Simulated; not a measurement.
# Yb2Cu2Si2, r2SCAN: a self-consistent calculation at fixed positions

Program: an electronic-structure code (development build), plane waves with its own PAW datasets. The cell is a crystal's, with a point defect. It was generated, and needn't be a real material.

## Input

Lengths are in Å, energies in eV and positions fractional. Keys for the starting density, mixing and convergence are left out.

```yaml
crystal:
  lattice:
    - [2.037135, 3.531642, -0.020038]
    - [-2.050423, 3.539314, -0.009286]
    - [-0.018616, -0.02931, 6.922332]
  atoms:
    - { symbol: Yb, position: [0.970259, 0.020835, 0.969314] }
    - { symbol: Yb, position: [0.990566, 0.033587, 0.530689] }
    - { symbol: Cu, position: [0.327405, 0.330563, 0.240794] }
    - { symbol: Si, position: [0.61226, 0.675334, 0.765291] }
    - { symbol: Cu, position: [0.295732, 0.293693, 0.750576] }
    - { symbol: Si, position: [0.629835, 0.705251, 0.212184] }
kpoints:
  mp_grid: { grid: [5, 5, 3], shift: [0.5, 0.0, 0.0] }
magnetization:
  spin_polarized: false
scf:
  occupations: { method: gaussian, width: 0.1313 }
  lower_state_search: "off"
hamiltonian:
  pseudopotentials: { kind: paw }
  xc: r2scan
basis:
  ecutwfc: 500
```

## Result

- Free energy: -42154.2306 eV per cell, -7025.7051 eV per atom (its zero depends on the PAW datasets)
- Energy extrapolated to zero smearing: -42154.2109 eV per cell
- Valence electrons: 94
- k-points at the start of the run: 38
- Spin: not polarised

Electrons near each atom are the smooth valence density's integral over a sphere (radii in Å: Yb 1.40, Cu 1.40, Si 1.40). The spheres may overlap, only waves up to 11 Å⁻¹ are summed, and the values aren't ionic charges.

| Atom | Electrons |
|---|---|
| Yb 1 | 22.34 |
| Yb 2 | 22.22 |
| Cu 3 | 18.83 |
| Si 4 | 3.80 |
| Cu 5 | 19.13 |
| Si 6 | 3.49 |

Long-wave Fourier components of the smooth valence density, as the integral over the cell of the density times exp(-iG·r), in electrons:

| h k l | d, Å | Re | Im |
|---|---|---|---|
| 0 0 1 | 6.922 | 2.20 | 8.53 |
| 0 1 0 | 3.545 | 22.5 | -31.8 |
| 1 1 0 | 3.535 | 12.8 | 16.6 |
| 1 0 0 | 3.533 | 21.5 | -22.1 |
| 0 0 2 | 3.461 | -0.91 | -2.12 |
| 1 1 -1 | 3.159 | -5.62 | 1.50 |
| 1 0 -1 | 3.158 | -1.39 | -7.47 |
| 0 1 1 | 3.155 | 2.15 | 10.3 |
| 0 1 -1 | 3.154 | -2.83 | -8.44 |
| 1 1 1 | 3.138 | 4.55 | 6.10 |
| 1 0 1 | 3.136 | -0.54 | 10.6 |
| 1 1 -2 | 2.484 | 45.3 | -19.3 |
| 1 0 -2 | 2.483 | 38.9 | 26.2 |
| 0 1 2 | 2.477 | 35.0 | 19.5 |

This state isn't known to be the ground state.
